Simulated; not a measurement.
# Cs2Yb2S4, r2SCAN with spin-orbit coupling: a self-consistent calculation at fixed positions

Program: an electronic-structure code (development build), plane waves with its own PAW datasets. The cell is a known structure type with other elements put in, then strained and with its atoms displaced. It was generated, and needn't be a real material.

## Input

Lengths are in Å, energies in eV and positions fractional. Keys for the starting density, mixing and convergence are left out.

```yaml
crystal:
  lattice:
    - [2.005617, 3.51358, 0.092682]
    - [-1.878046, 3.439926, 0.015177]
    - [0.308012, 0.247478, 15.938272]
  atoms:
    - { symbol: Cs, position: [0.339521, 0.313582, 0.253394] }
    - { symbol: Cs, position: [0.651298, 0.686769, 0.75686] }
    - { symbol: Yb, position: [0.996711, 0.003386, 0.997211] }
    - { symbol: Yb, position: [0.006883, 0.023568, 0.485823] }
    - { symbol: S, position: [0.380621, 0.300889, 0.584947] }
    - { symbol: S, position: [0.643017, 0.687912, 0.08116] }
    - { symbol: S, position: [0.313634, 0.360086, 0.90789] }
    - { symbol: S, position: [0.667532, 0.673828, 0.409683] }
kpoints:
  mp_grid: { grid: [5, 5, 2], shift: [0.5, 0.0, 0.0] }
magnetization:
  noncollinear: true
  spin_orbit: true
scf:
  occupations: { method: methfessel_paxton, width: 0.0416 }
hamiltonian:
  pseudopotentials: { kind: paw_fr }
  xc: r2scan
basis:
  ecutwfc: 500
```

## Result

- Free energy: -42546.3271 eV per cell, -5318.2909 eV per atom (its zero depends on the PAW datasets)
- Energy extrapolated to zero smearing: -42546.3267 eV per cell
- Valence electrons: 90
- k-points at the start of the run: 26
- Spin: spinor wavefunctions, with every site's spin moment under 0.01 μB

Electrons near each atom are the smooth valence density's integral over a sphere (radii in Å: Cs 1.40, Yb 1.40, S 1.32). The spheres may overlap, only waves up to 11 Å⁻¹ are summed, and the values aren't ionic charges.

| Atom | Electrons |
|---|---|
| Cs 1 | 6.72 |
| Cs 2 | 6.72 |
| Yb 3 | 22.05 |
| Yb 4 | 22.07 |
| S 5 | 5.33 |
| S 6 | 5.44 |
| S 7 | 5.45 |
| S 8 | 5.54 |

Long-wave Fourier components of the smooth valence density, as its integral over the cell times exp(-iG·r), in electrons:

| h k l | d, Å | Re | Im |
|---|---|---|---|
| 0 0 1 | 15.924 | 0.31 | -1.49 |
| 0 0 2 | 7.962 | 39.5 | 6.16 |
| 0 0 3 | 5.308 | 0.49 | -4.34 |
| 0 0 4 | 3.981 | 36.2 | 5.76 |
| 1 1 0 | 3.474 | 24.3 | -3.25 |
| 1 0 0 | 3.441 | 23.4 | -0.32 |
| 1 1 1 | 3.415 | 0.32 | 2.02 |
| 1 0 1 | 3.398 | -0.09 | -0.95 |
| 1 1 -1 | 3.373 | 0.39 | 3.65 |
| 0 1 0 | 3.336 | 25.8 | -2.59 |
| 1 0 -1 | 3.330 | 1.28 | 1.93 |
| 0 1 -1 | 3.277 | 0.59 | 4.50 |
| 0 1 1 | 3.253 | -1.45 | 1.64 |
| 1 1 2 | 3.219 | 35.3 | -0.27 |

A later search on this cell and these settings reached a state 40 meV per atom lower, so the state above isn't the ground state.
